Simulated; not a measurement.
# Pb4Mg4Ba2, BLYP: a self-consistent calculation at fixed positions

Program: an electronic-structure code (development build), plane waves with its own PAW datasets. The cell is strained, with displaced atoms. It was generated, and needn't be a real material.

## Input

Lengths are in Å, energies in eV and positions fractional. Keys for the starting density, mixing and convergence are left out.

```yaml
crystal:
  lattice:
    - [4.877613, 0.072273, -0.069407]
    - [0.072273, 5.142941, -0.106418]
    - [-0.168104, -0.257744, 11.939342]
  atoms:
    - { symbol: Pb, position: [0.967694, 0.469074, 0.86274] }
    - { symbol: Pb, position: [0.543505, 0.989155, 0.136746] }
    - { symbol: Mg, position: [0.958438, 0.928314, 0.018673] }
    - { symbol: Mg, position: [0.43413, 0.490667, 0.008863] }
    - { symbol: Mg, position: [0.009479, 0.462143, 0.598804] }
    - { symbol: Mg, position: [0.537686, 0.026006, 0.38893] }
    - { symbol: Ba, position: [0.969418, 0.540782, 0.245845] }
    - { symbol: Ba, position: [0.479404, 0.938324, 0.755429] }
    - { symbol: Pb, position: [0.970003, 0.009502, 0.501788] }
    - { symbol: Pb, position: [0.499786, 0.516598, 0.50393] }
kpoints:
  mp_grid: { grid: [4, 4, 2], shift: [0.5, 0.5, 0.0] }
magnetization:
  spin_polarized: false
scf:
  occupations: { method: fermi_dirac }
  lower_state_search: "off"
hamiltonian:
  pseudopotentials: { kind: paw }
  xc: blyp
basis:
  ecutwfc: 420
```

## Result

- Free energy: -67384.3539 eV per cell, -6738.4354 eV per atom (its zero depends on the PAW datasets)
- Energy extrapolated to zero smearing: -67384.2872 eV per cell
- Valence electrons: 116
- k-points at the start of the run: 16
- Spin: not polarised

Electrons near each atom are the smooth valence density's integral over a sphere (radii in Å: Pb 1.40, Mg 1.40, Ba 1.40). The spheres may overlap, only waves up to 11 Å⁻¹ are summed, and the values aren't ionic charges.

| Atom | Electrons |
|---|---|
| Pb 1 | 12.19 |
| Pb 2 | 12.29 |
| Mg 3 | 9.02 |
| Mg 4 | 8.89 |
| Mg 5 | 9.12 |
| Mg 6 | 9.10 |
| Ba 7 | 7.38 |
| Ba 8 | 7.35 |
| Pb 9 | 12.29 |
| Pb 10 | 12.26 |

Long-wave Fourier components of the smooth valence density, as its integral over the cell times exp(-iG·r), in electrons:

| h k l | d, Å | Re | Im |
|---|---|---|---|
| 0 0 1 | 11.928 | -4.74 | -1.75 |
| 0 0 2 | 5.964 | 27.3 | -3.42 |
| 0 1 0 | 5.138 | -0.77 | 3.07 |
| 1 0 0 | 4.875 | 0.59 | 7.82 |
| 0 1 -1 | 4.792 | -2.48 | 19.8 |
| 0 1 1 | 4.649 | 1.59 | -10.6 |
| 1 0 -1 | 4.556 | -3.99 | -14.2 |
| 1 0 1 | 4.470 | 4.02 | 12.2 |
| 0 0 3 | 3.976 | -14.9 | -2.35 |
| 0 1 -2 | 3.975 | -4.51 | 3.30 |
| 1 0 -2 | 3.826 | 2.64 | -2.12 |
| 0 1 2 | 3.815 | 0.89 | -4.03 |
| 1 0 2 | 3.725 | -0.13 | 1.46 |
| 1 1 0 | 3.587 | -9.56 | 6.79 |

This state isn't known to be the ground state.
